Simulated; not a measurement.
# K4I3Br, PBEsol: a self-consistent calculation at fixed positions

Program: an electronic-structure code (development build), plane waves with its own PAW datasets. The cell is a known structure type with other elements put in, at an estimated volume. It was generated, and needn't be a real material.

## Input

Lengths are in Å, energies in eV and positions fractional. Keys for the starting density, mixing and convergence are left out.

```yaml
crystal:
  lattice:
    - [7.122014, 0.0, 0.0]
    - [0.0, 7.122014, 0.0]
    - [0.0, 0.0, 7.122014]
  atoms:
    - { symbol: K, position: [0.0, 0.0, 0.0] }
    - { symbol: K, position: [0.5, 0.5, 0.0] }
    - { symbol: K, position: [0.5, 0.0, 0.5] }
    - { symbol: K, position: [0.0, 0.5, 0.5] }
    - { symbol: I, position: [0.0, 0.5, 0.0] }
    - { symbol: I, position: [0.0, 0.0, 0.5] }
    - { symbol: I, position: [0.5, 0.0, 0.0] }
    - { symbol: Br, position: [0.5, 0.5, 0.5] }
kpoints:
  mp_grid: { grid: [3, 3, 3], shift: [0.5, 0.5, 0.5] }
magnetization:
  spin_polarized: false
scf:
  occupations: { method: cold, width: 0.1307 }
  lower_state_search: "off"
hamiltonian:
  pseudopotentials: { kind: paw }
  xc: pbesol
basis:
  ecutwfc: 420
```

## Result

- Free energy: -31109.5569 eV per cell, -3888.6946 eV per atom (its zero depends on the PAW datasets)
- Energy extrapolated to zero smearing: -31109.5569 eV per cell
- Valence electrons: 94
- k-points at the start of the run: 4
- Spin: not polarised

Electrons near each atom are the smooth valence density's integral over a sphere (radii in Å: K 1.40, I 1.40, Br 1.40). The spheres may overlap, only waves up to 11 Å⁻¹ are summed, and the values aren't ionic charges.

| Atom | Electrons |
|---|---|
| K 1 | 7.81 |
| K 2 | 7.80 |
| K 3 | 7.80 |
| K 4 | 7.80 |
| I 5 | 15.12 |
| I 6 | 15.12 |
| I 7 | 15.12 |
| Br 8 | 6.04 |

Long-wave Fourier components of the smooth valence density, as its integral over the cell times exp(-iG·r), in electrons:

| h k l | d, Å | Re | Im |
|---|---|---|---|
| 0 0 1 | 7.122 | 9.26 | 0.00 |
| 0 1 0 | 7.122 | 9.26 | 0.00 |
| 1 0 0 | 7.122 | 9.26 | 0.00 |
| 0 1 1 | 5.036 | -8.67 | 0.00 |
| 0 1 -1 | 5.036 | -8.67 | 0.00 |
| 1 0 1 | 5.036 | -8.67 | 0.00 |
| 1 0 -1 | 5.036 | -8.67 | 0.00 |
| 1 1 0 | 5.036 | -8.67 | 0.00 |
| 1 -1 0 | 5.036 | -8.67 | 0.00 |
| 1 1 1 | 4.112 | -17.4 | 0.00 |
| 1 1 -1 | 4.112 | -17.4 | 0.00 |
| 1 -1 1 | 4.112 | -17.4 | 0.00 |
| 1 -1 -1 | 4.112 | -17.4 | 0.00 |
| 0 0 2 | 3.561 | 61.6 | 0.00 |

This state isn't known to be the ground state.
